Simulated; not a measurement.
# LiGeO3, PBE0: a self-consistent calculation at fixed positions

Program: an electronic-structure code (development build), plane waves with its own PAW datasets. The cell is a known structure type with other elements put in, at an estimated volume. It was generated, and needn't be a real material.

## Input

Lengths are in Å, energies in eV and positions fractional. Keys for the starting density, mixing and convergence are left out.

```yaml
crystal:
  lattice:
    - [3.67416, 0.0, 0.0]
    - [0.0, 3.67416, 0.0]
    - [0.0, 0.0, 3.67416]
  atoms:
    - { symbol: Li, position: [0.5, 0.5, 0.5] }
    - { symbol: Ge, position: [0.0, 0.0, 0.0] }
    - { symbol: O, position: [0.5, 0.0, 0.0] }
    - { symbol: O, position: [0.0, 0.5, 0.0] }
    - { symbol: O, position: [0.0, 0.0, 0.5] }
kpoints:
  mp_grid: { grid: [3, 3, 3], shift: [0, 0, 0] }
magnetization:
  spin_polarized: false
scf:
  occupations: { method: fermi_dirac }
hamiltonian:
  pseudopotentials: { kind: paw }
  xc: pbe0
basis:
  ecutwfc: 420
```

## Result

The hybrid ran on the mesh above. Its free energy and density were then corrected to a 5×5×5 mesh, by adding the change that a PBE run showed between the two meshes.

- Free energy: -6200.3397 eV per cell, -1240.0679 eV per atom (its zero depends on the PAW datasets)
- Valence electrons: 35
- k-points at the start of the run: 4
- Spin: not polarised

Electrons near each atom are the smooth valence density's integral over a sphere (radii in Å: Li 1.40, Ge 1.40, O 0.95). The spheres may overlap, only waves up to 11 Å⁻¹ are summed, and the values aren't ionic charges.

| Atom | Electrons |
|---|---|
| Li 1 | 2.37 |
| Ge 2 | 15.08 |
| O 3 | 5.76 |
| O 4 | 5.76 |
| O 5 | 5.76 |

Long-wave Fourier components of the smooth valence density, as its integral over the cell times exp(-iG·r), in electrons:

| h k l | d, Å | Re | Im |
|---|---|---|---|
| 0 0 1 | 3.674 | 13.4 | 0.00 |
| 0 1 0 | 3.674 | 13.4 | 0.00 |
| 1 0 0 | 3.674 | 13.4 | 0.00 |
| 0 1 1 | 2.598 | 6.32 | 0.00 |
| 0 1 -1 | 2.598 | 6.32 | 0.00 |
| 1 0 1 | 2.598 | 6.32 | 0.00 |
| 1 0 -1 | 2.598 | 6.32 | 0.00 |
| 1 1 0 | 2.598 | 6.32 | 0.00 |
| 1 -1 0 | 2.598 | 6.32 | 0.00 |
| 1 1 1 | 2.121 | -3.67 | 0.00 |
| 1 1 -1 | 2.121 | -3.67 | 0.00 |
| 1 -1 1 | 2.121 | -3.67 | 0.00 |
| 1 -1 -1 | 2.121 | -3.67 | 0.00 |
| 0 0 2 | 1.837 | 16.3 | 0.00 |

This state isn't known to be the ground state.
